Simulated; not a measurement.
# Cu6P4, a composed functional: a self-consistent calculation at fixed positions

Program: an electronic-structure code (development build), plane waves with its own PAW datasets. The cell is a known structure type with other elements put in, at an estimated volume. It was generated, and needn't be a real material.

## Input

Lengths are in Å, energies in eV and positions fractional. Keys for the starting density, mixing and convergence are left out.

```yaml
crystal:
  lattice:
    - [5.422246, 0.0, 0.0]
    - [0.0, 5.422246, 0.0]
    - [0.0, 0.0, 5.422246]
  atoms:
    - { symbol: Cu, position: [0.0, 0.5, 0.5] }
    - { symbol: Cu, position: [0.0, 0.5, 0.0] }
    - { symbol: Cu, position: [0.5, 0.0, 0.5] }
    - { symbol: Cu, position: [0.0, 0.0, 0.5] }
    - { symbol: Cu, position: [0.5, 0.0, 0.0] }
    - { symbol: Cu, position: [0.5, 0.5, 0.0] }
    - { symbol: P, position: [0.25, 0.25, 0.25] }
    - { symbol: P, position: [0.25, 0.75, 0.75] }
    - { symbol: P, position: [0.75, 0.75, 0.25] }
    - { symbol: P, position: [0.75, 0.25, 0.75] }
kpoints:
  mp_grid: { grid: [2, 2, 2], shift: [0, 0, 0] }
magnetization:
  spin_polarized: false
scf:
  occupations: { method: fermi_dirac }
hamiltonian:
  pseudopotentials: { kind: paw }
  xc: { preset: r2scan0, exx: 0.072 }
basis:
  ecutwfc: 500
```

## Result

The hybrid ran on the mesh above. Its free energy and density were then corrected to a 4×4×4 mesh, by adding the change that an r2SCAN run showed between the two meshes.

- Free energy: -42818.9744 eV per cell, -4281.8974 eV per atom (its zero depends on the PAW datasets)
- Valence electrons: 134
- k-points at the start of the run: 4
- Spin: not polarised

Electrons near each atom are the smooth valence density's integral over a sphere (radii in Å: Cu 1.40, P 1.39). The spheres may overlap, only waves up to 11 Å⁻¹ are summed, and the values aren't ionic charges.

| Atom | Electrons |
|---|---|
| Cu 1 | 18.87 |
| Cu 2 | 18.87 |
| Cu 3 | 18.87 |
| Cu 4 | 18.87 |
| Cu 5 | 18.87 |
| Cu 6 | 18.87 |
| P 7 | 4.65 |
| P 8 | 4.65 |
| P 9 | 4.65 |
| P 10 | 4.65 |

Long-wave Fourier components of the smooth valence density, as its integral over the cell times exp(-iG·r), in electrons:

| h k l | d, Å | Re | Im |
|---|---|---|---|
| 0 1 1 | 3.834 | -31.8 | 0.00 |
| 0 1 -1 | 3.834 | -31.8 | 0.00 |
| 1 0 1 | 3.834 | -31.8 | 0.00 |
| 1 0 -1 | 3.834 | -31.8 | 0.00 |
| 1 1 0 | 3.834 | -31.8 | 0.00 |
| 1 -1 0 | 3.834 | -31.8 | 0.00 |
| 1 1 1 | 3.131 | 0.00 | 7.55 |
| 1 1 -1 | 3.131 | 0.00 | -7.55 |
| 1 -1 1 | 3.131 | 0.00 | -7.55 |
| 1 -1 -1 | 3.131 | 0.00 | 7.55 |
| 0 0 2 | 2.711 | 77.8 | 0.00 |
| 0 2 0 | 2.711 | 77.8 | 0.00 |
| 2 0 0 | 2.711 | 77.8 | 0.00 |
| 1 1 2 | 2.214 | -24.5 | 0.00 |

This state isn't known to be the ground state.
